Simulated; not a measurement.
# Cs2Au2Te2, a composed functional: a self-consistent calculation at fixed positions

Program: an electronic-structure code (development build), plane waves with its own PAW datasets. The cell is a known structure type with other elements put in, at an estimated volume, with no exact symmetry. It was generated, and needn't be a real material.

## Input

Lengths are in Å, energies in eV and positions fractional. Keys for the starting density, mixing and convergence are left out.

```yaml
crystal:
  lattice:
    - [6.1148455, -0.00123068, 0.01970472]
    - [-0.00105473, 5.20802034, 0.00437509]
    - [0.02275324, 0.00589046, 7.0160125]
  atoms:
    - { symbol: Cs, position: [0.252305, 0.488789, 0.740687] }
    - { symbol: Cs, position: [0.739153, 0.505317, 0.304703] }
    - { symbol: Au, position: [0.996227, 0.999427, 0.99833] }
    - { symbol: Au, position: [0.516275, 0.975695, 0.977499] }
    - { symbol: Te, position: [0.267253, 0.014324, 0.311033] }
    - { symbol: Te, position: [0.786353, 0.984424, 0.718523] }
kpoints:
  mp_grid: { grid: [3, 4, 3], shift: [0.5, 0.0, 0.0] }
magnetization:
  spin_polarized: false
scf:
  occupations: { method: fermi_dirac }
  lower_state_search: "off"
hamiltonian:
  pseudopotentials: { kind: paw }
  xc: { exchange: { rpbe: 0.59, slater: 0.41 }, correlation: pbe }
basis:
  ecutwfc: 420
```

## Result

- Free energy: -50970.4341 eV per cell, -8495.0723 eV per atom (its zero depends on the PAW datasets)
- Energy extrapolated to zero smearing: -50970.4340 eV per cell
- Valence electrons: 88
- k-points at the start of the run: 19
- Spin: not polarised

Electrons near each atom are the smooth valence density's integral over a sphere (radii in Å: Cs 1.40, Au 1.40, Te 1.40). The spheres may overlap, only waves up to 11 Å⁻¹ are summed, and the values aren't ionic charges.

| Atom | Electrons |
|---|---|
| Cs 1 | 6.69 |
| Cs 2 | 6.68 |
| Au 3 | 18.00 |
| Au 4 | 17.92 |
| Te 5 | 14.10 |
| Te 6 | 14.42 |

Long-wave Fourier components of the smooth valence density, as the integral over the cell of the density times exp(-iG·r), in electrons:

| h k l | d, Å | Re | Im |
|---|---|---|---|
| 0 0 1 | 7.016 | 23.4 | 3.74 |
| 1 0 0 | 6.115 | 1.17 | 1.76 |
| 0 1 0 | 5.208 | 46.1 | 2.38 |
| 1 0 1 | 4.625 | -13.0 | 5.01 |
| 1 0 -1 | 4.595 | 13.6 | 0.36 |
| 0 1 1 | 4.185 | 22.2 | 4.93 |
| 0 1 -1 | 4.178 | 26.1 | -0.16 |
| 1 -1 0 | 3.966 | 4.77 | 3.27 |
| 1 1 0 | 3.964 | -0.87 | -0.20 |
| 0 0 2 | 3.508 | 1.34 | 9.39 |
| 1 1 1 | 3.459 | -26.4 | 3.79 |
| 1 -1 1 | 3.457 | -27.5 | 8.36 |
| 1 -1 -1 | 3.448 | 27.0 | 4.80 |
| 1 1 -1 | 3.443 | 27.5 | 1.35 |

This state isn't known to be the ground state.
